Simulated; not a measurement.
# Co5Dy, PBE: a self-consistent calculation at fixed positions

Program: an electronic-structure code (development build), plane waves with its own PAW datasets. The cell matches entry 1525429 of the Crystallography Open Database, at 0.970 times its volume per atom.

## Input

Lengths are in Å, energies in eV and positions fractional. Keys for the starting density, mixing and convergence are left out.

```yaml
crystal:
  lattice:
    - [4.84667854, 0.0, 0.0]
    - [-2.42333927, 4.1973503, 0.0]
    - [0.0, 0.0, 3.96582416]
  atoms:
    - { symbol: Co, position: [0.5, 0.0, 0.5] }
    - { symbol: Co, position: [0.5, 0.5, 0.5] }
    - { symbol: Co, position: [0.0, 0.5, 0.5] }
    - { symbol: Co, position: [0.3333, 0.6667, 0.0] }
    - { symbol: Co, position: [0.6666, 0.3333, 0.0] }
    - { symbol: Dy, position: [0.0, 0.0, 0.0] }
kpoints:
  mp_grid: { grid: [4, 4, 5], shift: [0.0, 0.0, 0.5] }
magnetization:
  spin_polarized: true
scf:
  occupations: { method: fermi_dirac, width: 0.0535 }
hamiltonian:
  pseudopotentials: { kind: paw }
  xc: pbe
basis:
  ecutwfc: 420
```

## Result

- Free energy: -36236.7232 eV per cell, -6039.4539 eV per atom (its zero depends on the PAW datasets)
- Energy extrapolated to zero smearing: -36236.6718 eV per cell
- Valence electrons: 105
- k-points at the start of the run: 42 (the crystal's symmetry wasn't imposed)
- Spin: collinear
- Total spin moment of the cell: about 12.2 μB

Electrons near each atom are the smooth valence density's integral over a sphere (radii in Å: Co 1.39, Dy 1.40). The spheres may overlap, only waves up to 11 Å⁻¹ are summed, and the values aren't ionic charges. The spin moments are the program's own, from other spheres that don't overlap.

| Atom | Electrons | Spin moment, μB |
|---|---|---|
| Co 1 | 17.03 | 1.61 |
| Co 2 | 17.03 | 1.61 |
| Co 3 | 17.03 | 1.61 |
| Co 4 | 17.00 | 1.57 |
| Co 5 | 17.00 | 1.57 |
| Dy 6 | 17.95 | 4.66 |

Long-wave Fourier components of the smooth valence density, as its integral over the cell times exp(-iG·r), in electrons:

| h k l | d, Å | Re | Im |
|---|---|---|---|
| 0 1 0 | 4.197 | -13.5 | 0.00 |
| 1 0 0 | 4.197 | -13.5 | 0.00 |
| 1 -1 0 | 4.197 | -13.5 | 0.00 |
| 0 0 1 | 3.966 | 0.78 | 0.00 |
| 0 1 1 | 2.883 | 12.2 | 0.00 |
| 0 1 -1 | 2.883 | 12.2 | 0.00 |
| 1 0 1 | 2.883 | 12.2 | 0.00 |
| 1 0 -1 | 2.883 | 12.2 | 0.00 |
| 1 -1 1 | 2.883 | 12.2 | 0.00 |
| 1 -1 -1 | 2.883 | 12.2 | 0.00 |
| 1 1 0 | 2.423 | 21.5 | 0.01 |
| 1 -2 0 | 2.423 | 21.5 | 0.01 |
| 2 -1 0 | 2.423 | 21.5 | 0.01 |
| 0 2 0 | 2.099 | 28.8 | 0.00 |

This state isn't known to be the ground state. An open f shell has many self-consistent states, and a run often ends in a higher one.
